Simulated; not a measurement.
# Li2Dy2O4, PBE +U: a self-consistent calculation at fixed positions

Program: an electronic-structure code (development build), plane waves with its own PAW datasets. The cell is a known structure type with other elements put in, at an estimated volume. It was generated, and needn't be a real material.

## Input

Lengths are in Å, energies in eV and positions fractional. Keys for the starting density, mixing and convergence are left out.

```yaml
crystal:
  lattice:
    - [1.57446502, 2.72705635, 0.0]
    - [-1.57446402, 0.90902248, 5.39408778]
    - [3.14892904, -1.81803387, 5.39408778]
  atoms:
    - { symbol: Li, position: [0.0, 0.0, 0.5] }
    - { symbol: Li, position: [0.5, 0.5, 0.0] }
    - { symbol: Dy, position: [0.0, 0.0, 0.0], spin: 5.0 }
    - { symbol: Dy, position: [0.5, 0.5, 0.5], spin: -5.0 }
    - { symbol: O, position: [0.0, 0.524, 0.262] }
    - { symbol: O, position: [0.5, 0.024, 0.762] }
    - { symbol: O, position: [0.0, 0.476, 0.738] }
    - { symbol: O, position: [0.5, 0.976, 0.238] }
  symmetry: { detect: false, time_reversal: true }
kpoints:
  mp_grid: { grid: [6, 4, 4], shift: [0.5, 0.0, 0.0] }
magnetization:
  spin_polarized: true
scf:
  occupations: { method: fermi_dirac }
  lower_state_search: "off"
hamiltonian:
  pseudopotentials: { kind: paw }
  xc: pbe
  hubbard:
    projectors: all-electron-ortho-atomic
    sites: [{ species: Dy, l: f, u_eff: 4.4 }]
basis:
  ecutwfc: 420
```

## Result

- Free energy: -23899.1544 eV per cell, -2987.3943 eV per atom (its zero depends on the PAW datasets)
- Energy extrapolated to zero smearing: -23899.1544 eV per cell
- Valence electrons: 70
- k-points at the start of the run: 48
- Spin: collinear
- Total spin moment of the cell: about 0.0 μB

Electrons near each atom are the smooth valence density's integral over a sphere (radii in Å: Li 1.40, Dy 1.40, O 0.95). The spheres may overlap, only waves up to 11 Å⁻¹ are summed, and the values aren't ionic charges. The spin moments are the program's own, from other spheres that don't overlap.

| Atom | Electrons | Spin moment, μB |
|---|---|---|
| Li 1 | 2.65 | 0.00 |
| Li 2 | 2.65 | 0.00 |
| Dy 3 | 18.49 | 4.85 |
| Dy 4 | 18.49 | -4.85 |
| O 5 | 5.79 | 0.00 |
| O 6 | 5.79 | 0.00 |
| O 7 | 5.79 | 0.00 |
| O 8 | 5.79 | 0.00 |

Long-wave Fourier components of the smooth valence density, as the integral over the cell of the density times exp(-iG·r), in electrons:

| h k l | d, Å | Re | Im |
|---|---|---|---|
| 0 1 1 | 5.394 | 33.8 | 0.00 |
| 0 2 2 | 2.697 | 11.5 | 0.00 |
| 1 0 -1 | 2.689 | 18.4 | 0.00 |
| 1 0 1 | 2.689 | 18.4 | 0.00 |
| 0 1 -1 | 2.689 | 18.4 | 0.00 |
| 1 1 0 | 2.584 | 9.64 | 0.00 |
| 1 -1 0 | 2.584 | 9.64 | 0.00 |
| 0 0 2 | 2.584 | 9.71 | 0.00 |
| 1 -1 -2 | 2.261 | 36.6 | 0.00 |
| 1 1 2 | 2.261 | 36.6 | 0.00 |
| 0 2 0 | 2.261 | 36.6 | 0.00 |
| 1 2 1 | 2.085 | 10.1 | 0.00 |
| 1 -2 -1 | 2.085 | 10.1 | 0.00 |
| 0 1 3 | 2.085 | 10.2 | 0.00 |

This state isn't known to be the ground state. An open f shell has many self-consistent states, and a run often ends in a higher one.
